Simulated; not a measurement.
# PtSnZr, r2SCAN: a self-consistent calculation at fixed positions

Program: an electronic-structure code (development build), plane waves with its own PAW datasets. The cell is a known structure type with other elements put in, at an estimated volume. It was generated, and needn't be a real material.

## Input

Lengths are in Å, energies in eV and positions fractional. Keys for the starting density, mixing and convergence are left out.

```yaml
crystal:
  lattice:
    - [0.0, 3.127499, 3.127499]
    - [3.127499, 0.0, 3.127499]
    - [3.127499, 3.127499, 0.0]
  atoms:
    - { symbol: Pt, position: [0.5, 0.5, 0.5] }
    - { symbol: Sn, position: [0.0, 0.0, 0.0] }
    - { symbol: Zr, position: [0.25, 0.25, 0.25] }
kpoints:
  mp_grid: { grid: [5, 5, 5], shift: [0.0, 0.0, 0.0] }
magnetization:
  spin_polarized: false
scf:
  occupations: { method: fermi_dirac }
  lower_state_search: "off"
hamiltonian:
  pseudopotentials: { kind: paw }
  xc: r2scan
basis:
  ecutwfc: 500
```

## Result

- Free energy: -22771.1014 eV per cell, -7590.3671 eV per atom (its zero depends on the PAW datasets)
- Energy extrapolated to zero smearing: -22771.0830 eV per cell
- Valence electrons: 44
- k-points at the start of the run: 10
- Spin: not polarised

Electrons near each atom are the smooth valence density's integral over a sphere (radii in Å: Pt 1.40, Sn 1.40, Zr 1.40). The spheres may overlap, only waves up to 11 Å⁻¹ are summed, and the values aren't ionic charges.

| Atom | Electrons |
|---|---|
| Pt 1 | 17.14 |
| Sn 2 | 12.57 |
| Zr 3 | 10.40 |

Long-wave Fourier components of the smooth valence density, as its integral over the cell times exp(-iG·r), in electrons:

| h k l | d, Å | Re | Im |
|---|---|---|---|
| 0 0 1 | 3.611 | -3.21 | -7.13 |
| 0 1 0 | 3.611 | -3.21 | -7.13 |
| 1 0 0 | 3.611 | -3.21 | -7.13 |
| 1 1 1 | 3.611 | -3.21 | 7.13 |
| 0 1 1 | 3.127 | 13.5 | 0.00 |
| 1 0 1 | 3.127 | 13.5 | 0.00 |
| 1 1 0 | 3.127 | 13.5 | 0.00 |
| 0 1 -1 | 2.212 | 17.3 | 0.00 |
| 1 0 -1 | 2.212 | 17.3 | 0.00 |
| 1 1 2 | 2.212 | 17.3 | 0.00 |
| 1 2 1 | 2.212 | 17.3 | 0.00 |
| 1 -1 0 | 2.212 | 17.3 | 0.00 |
| 2 1 1 | 2.212 | 17.3 | 0.00 |
| 0 1 2 | 1.886 | -0.89 | 2.72 |

This state isn't known to be the ground state.
